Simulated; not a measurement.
# Au2Tl2Cl8, PBE: a self-consistent calculation at fixed positions

Program: an electronic-structure code (development build), plane waves with its own PAW datasets. The cell is strained, with displaced atoms. It was generated, and needn't be a real material.

## Input

Lengths are in Å, energies in eV and positions fractional. Keys for the starting density, mixing and convergence are left out.

```yaml
crystal:
  lattice:
    - [0.096268, 5.785285, 0.049369]
    - [6.061312, -2.79102, -0.168592]
    - [2.236169, -0.04672, -9.473496]
  atoms:
    - { symbol: Au, position: [0.002415, 0.498152, 0.50572] }
    - { symbol: Au, position: [0.481048, 0.491035, 0.998956] }
    - { symbol: Tl, position: [0.222237, 0.970875, 0.754279] }
    - { symbol: Tl, position: [0.807469, 0.005399, 0.237775] }
    - { symbol: Cl, position: [0.789273, 0.120617, 0.551082] }
    - { symbol: Cl, position: [0.670639, 0.888116, 0.924963] }
    - { symbol: Cl, position: [0.192666, 0.873524, 0.423521] }
    - { symbol: Cl, position: [0.319839, 0.087349, 0.078449] }
    - { symbol: Cl, position: [0.727697, 0.541145, 0.640784] }
    - { symbol: Cl, position: [0.180053, 0.447217, 0.845311] }
    - { symbol: Cl, position: [0.280868, 0.434122, 0.348614] }
    - { symbol: Cl, position: [0.81463, 0.533991, 0.142175] }
kpoints:
  mp_grid: { grid: [4, 3, 2], shift: [0.0, 0.0, 0.0] }
magnetization:
  spin_polarized: false
scf:
  occupations: { method: fermi_dirac }
  lower_state_search: "off"
hamiltonian:
  pseudopotentials: { kind: paw }
  xc: pbe
basis:
  ecutwfc: 420
```

## Result

- Free energy: -57829.6009 eV per cell, -4819.1334 eV per atom (its zero depends on the PAW datasets)
- Energy extrapolated to zero smearing: -57829.5994 eV per cell
- Valence electrons: 120
- k-points at the start of the run: 14
- Spin: not polarised

Electrons near each atom are the smooth valence density's integral over a sphere (radii in Å: Au 1.40, Tl 1.40, Cl 1.28). The spheres may overlap, only waves up to 11 Å⁻¹ are summed, and the values aren't ionic charges.

| Atom | Electrons |
|---|---|
| Au 1 | 18.08 |
| Au 2 | 17.91 |
| Tl 3 | 11.09 |
| Tl 4 | 11.11 |
| Cl 5 | 6.26 |
| Cl 6 | 6.18 |
| Cl 7 | 6.27 |
| Cl 8 | 6.16 |
| Cl 9 | 6.26 |
| Cl 10 | 6.24 |
| Cl 11 | 6.14 |
| Cl 12 | 6.19 |

Long-wave Fourier components of the smooth valence density, as its integral over the cell times exp(-iG·r), in electrons:

| h k l | d, Å | Re | Im |
|---|---|---|---|
| 0 0 1 | 9.417 | 0.64 | -0.29 |
| 0 1 0 | 5.910 | -16.1 | -0.20 |
| 0 1 1 | 5.696 | -0.97 | -1.59 |
| 1 0 0 | 5.271 | 6.50 | -2.43 |
| 1 -1 0 | 5.121 | 3.49 | 0.12 |
| 1 0 1 | 4.800 | -23.8 | -2.98 |
| 1 -1 -1 | 4.756 | 23.3 | 4.90 |
| 0 0 2 | 4.708 | 18.7 | -1.22 |
| 0 1 -1 | 4.518 | 4.06 | 1.83 |
| 1 0 -1 | 4.422 | -41.9 | -0.33 |
| 1 -1 1 | 4.279 | 39.9 | -2.49 |
| 0 1 2 | 4.243 | -36.5 | -0.95 |
| 1 -1 -2 | 3.706 | 10.4 | -0.41 |
| 1 0 2 | 3.692 | 11.9 | -0.27 |

This state isn't known to be the ground state.
